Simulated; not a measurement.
# Pd4Zr3CGe4, a composed functional: a self-consistent calculation at fixed positions

Program: an electronic-structure code (development build), plane waves with its own PAW datasets. The cell is a crystal's, with a point defect. It was generated, and needn't be a real material.

## Input

Lengths are in Å, energies in eV and positions fractional. Keys for the starting density, mixing and convergence are left out.

```yaml
crystal:
  lattice:
    - [6.431632, -0.008415, -0.052333]
    - [-0.005024, 3.901066, -0.02304]
    - [-0.060246, -0.044425, 7.456719]
  atoms:
    - { symbol: Pd, position: [0.159455, 0.282375, 0.058581] }
    - { symbol: Pd, position: [0.338058, 0.746885, 0.557317] }
    - { symbol: Pd, position: [0.680474, 0.291873, 0.440795] }
    - { symbol: Pd, position: [0.879475, 0.775024, 0.944342] }
    - { symbol: Zr, position: [0.031201, 0.265471, 0.680838] }
    - { symbol: Zr, position: [0.459498, 0.7477, 0.171832] }
    - { symbol: Zr, position: [0.522803, 0.242864, 0.810104] }
    - { symbol: C, position: [0.990027, 0.749009, 0.312108] }
    - { symbol: Ge, position: [0.25417, 0.246628, 0.376419] }
    - { symbol: Ge, position: [0.243279, 0.775509, 0.905136] }
    - { symbol: Ge, position: [0.75629, 0.209762, 0.1318] }
    - { symbol: Ge, position: [0.714349, 0.758212, 0.602504] }
kpoints:
  mp_grid: { grid: [3, 5, 3], shift: [0.5, 0.0, 0.0] }
magnetization:
  spin_polarized: false
scf:
  occupations: { method: fermi_dirac, width: 0.0622 }
  lower_state_search: "off"
hamiltonian:
  pseudopotentials: { kind: paw }
  xc: { exchange: r2scan, correlation: pbe }
basis:
  ecutwfc: 500
```

## Result

- Free energy: -57985.8751 eV per cell, -4832.1563 eV per atom (its zero depends on the PAW datasets)
- Energy extrapolated to zero smearing: -57985.8393 eV per cell
- Valence electrons: 168
- k-points at the start of the run: 23
- Spin: not polarised

Electrons near each atom are the smooth valence density's integral over a sphere (radii in Å: Pd 1.40, Zr 1.40, C 1.06, Ge 1.40). The spheres may overlap, only waves up to 11 Å⁻¹ are summed, and the values aren't ionic charges.

| Atom | Electrons |
|---|---|
| Pd 1 | 17.79 |
| Pd 2 | 17.67 |
| Pd 3 | 17.78 |
| Pd 4 | 17.62 |
| Zr 5 | 10.01 |
| Zr 6 | 10.18 |
| Zr 7 | 10.06 |
| C 8 | 3.10 |
| Ge 9 | 13.40 |
| Ge 10 | 13.94 |
| Ge 11 | 13.38 |
| Ge 12 | 13.65 |

Long-wave Fourier components of the smooth valence density, as its integral over the cell times exp(-iG·r), in electrons:

| h k l | d, Å | Re | Im |
|---|---|---|---|
| 0 0 1 | 7.456 | 3.02 | 2.59 |
| 1 0 0 | 6.431 | -3.29 | -4.78 |
| 1 0 -1 | 4.909 | 22.1 | -8.70 |
| 1 0 1 | 4.831 | 22.2 | -2.17 |
| 0 1 0 | 3.901 | 0.34 | -3.90 |
| 0 0 2 | 3.728 | 30.6 | -5.14 |
| 0 1 -1 | 3.473 | 29.7 | 1.43 |
| 0 1 1 | 3.440 | -18.1 | 4.92 |
| 1 -1 0 | 3.339 | -2.99 | 7.00 |
| 1 1 0 | 3.331 | 4.54 | -2.68 |
| 1 0 -2 | 3.248 | -4.25 | -3.74 |
| 2 0 0 | 3.216 | -37.2 | -1.94 |
| 1 0 2 | 3.203 | 13.8 | -0.23 |
| 1 1 -1 | 3.063 | -3.93 | 13.5 |

This state isn't known to be the ground state.
